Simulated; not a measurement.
# Fe2Ru2O6N6, PBE: a self-consistent calculation at fixed positions

Program: an electronic-structure code (development build), plane waves with its own PAW datasets. The cell is a known structure type with other elements put in, then strained and with its atoms displaced. It was generated, and needn't be a real material.

## Input

Lengths are in Å, energies in eV and positions fractional. Keys for the starting density, mixing and convergence are left out.

```yaml
crystal:
  lattice:
    - [6.740398, 0.079394, -0.087673]
    - [-3.301441, 5.900566, 0.133886]
    - [-0.073858, 0.087595, 5.889319]
  atoms:
    - { symbol: Fe, position: [0.657619, 0.333371, 0.294717], spin: 4.0 }
    - { symbol: Fe, position: [0.339693, 0.661869, 0.792432], spin: -4.0 }
    - { symbol: Ru, position: [0.664768, 0.362852, 0.676726], spin: 2.0 }
    - { symbol: Ru, position: [0.343801, 0.674626, 0.170034], spin: -2.0 }
    - { symbol: O, position: [0.849925, 0.719469, 0.04967] }
    - { symbol: O, position: [0.134003, 0.866193, 0.551155] }
    - { symbol: O, position: [0.273437, 0.137345, 0.05561] }
    - { symbol: O, position: [0.13058, 0.287227, 0.530874] }
    - { symbol: O, position: [0.854749, 0.139673, 0.048079] }
    - { symbol: O, position: [0.737071, 0.868996, 0.547352] }
    - { symbol: "N", position: [0.801882, 0.58758, 0.17747] }
    - { symbol: "N", position: [0.201321, 0.787774, 0.671071] }
    - { symbol: "N", position: [0.416181, 0.201925, 0.173016] }
    - { symbol: "N", position: [0.218968, 0.431689, 0.674027] }
    - { symbol: "N", position: [0.806257, 0.204626, 0.177679] }
    - { symbol: "N", position: [0.610459, 0.797338, 0.702233] }
kpoints:
  mp_grid: { grid: [3, 3, 3], shift: [0.5, 0.5, 0.0] }
magnetization:
  spin_polarized: true
scf:
  occupations: { method: fermi_dirac }
hamiltonian:
  pseudopotentials: { kind: paw }
  xc: pbe
basis:
  ecutwfc: 420
```

## Result

- Free energy: -26399.2628 eV per cell, -1649.9539 eV per atom (its zero depends on the PAW datasets)
- Energy extrapolated to zero smearing: -26399.1007 eV per cell
- Valence electrons: 130
- k-points at the start of the run: 14
- Spin: collinear
- Total spin moment of the cell: about 0.2 μB

Electrons near each atom are the smooth valence density's integral over a sphere (radii in Å: Fe 1.40, Ru 1.40, O 0.95, N 1.02). The spheres may overlap, only waves up to 11 Å⁻¹ are summed, and the values aren't ionic charges. The spin moments are the program's own, from other spheres that don't overlap.

| Atom | Electrons | Spin moment, μB |
|---|---|---|
| Fe 1 | 18.14 | 0.13 |
| Fe 2 | 18.46 | -0.09 |
| Ru 3 | 14.75 | 1.95 |
| Ru 4 | 14.79 | -1.83 |
| O 5 | 6.30 | 0.00 |
| O 6 | 6.26 | 0.00 |
| O 7 | 6.26 | 0.00 |
| O 8 | 5.91 | 0.00 |
| O 9 | 6.41 | 0.00 |
| O 10 | 5.99 | 0.01 |
| N 11 | 6.29 | -0.01 |
| N 12 | 6.20 | 0.00 |
| N 13 | 6.31 | 0.00 |
| N 14 | 5.80 | 0.01 |
| N 15 | 6.36 | -0.01 |
| N 16 | 5.70 | 0.03 |

Long-wave Fourier components of the smooth valence density, as its integral over the cell times exp(-iG·r), in electrons:

| h k l | d, Å | Re | Im |
|---|---|---|---|
| 0 1 0 | 5.937 | -21.0 | 1.85 |
| 1 0 0 | 5.921 | -19.8 | 1.31 |
| 0 0 1 | 5.886 | 0.43 | -0.20 |
| 1 -1 0 | 5.801 | -14.2 | -0.37 |
| 0 1 1 | 4.245 | -15.8 | 3.52 |
| 1 -1 -1 | 4.211 | 13.6 | 5.22 |
| 1 0 -1 | 4.190 | -15.7 | -5.38 |
| 1 0 1 | 4.158 | 11.8 | -5.21 |
| 0 1 -1 | 4.118 | 18.0 | 8.90 |
| 1 -1 1 | 4.056 | -15.5 | 8.89 |
| 1 1 0 | 3.449 | 36.2 | -1.23 |
| 1 -2 0 | 3.378 | 35.4 | 2.02 |
| 2 -1 0 | 3.369 | 35.1 | 3.24 |
| 1 1 1 | 2.993 | -0.81 | -0.50 |

This state isn't known to be the ground state.
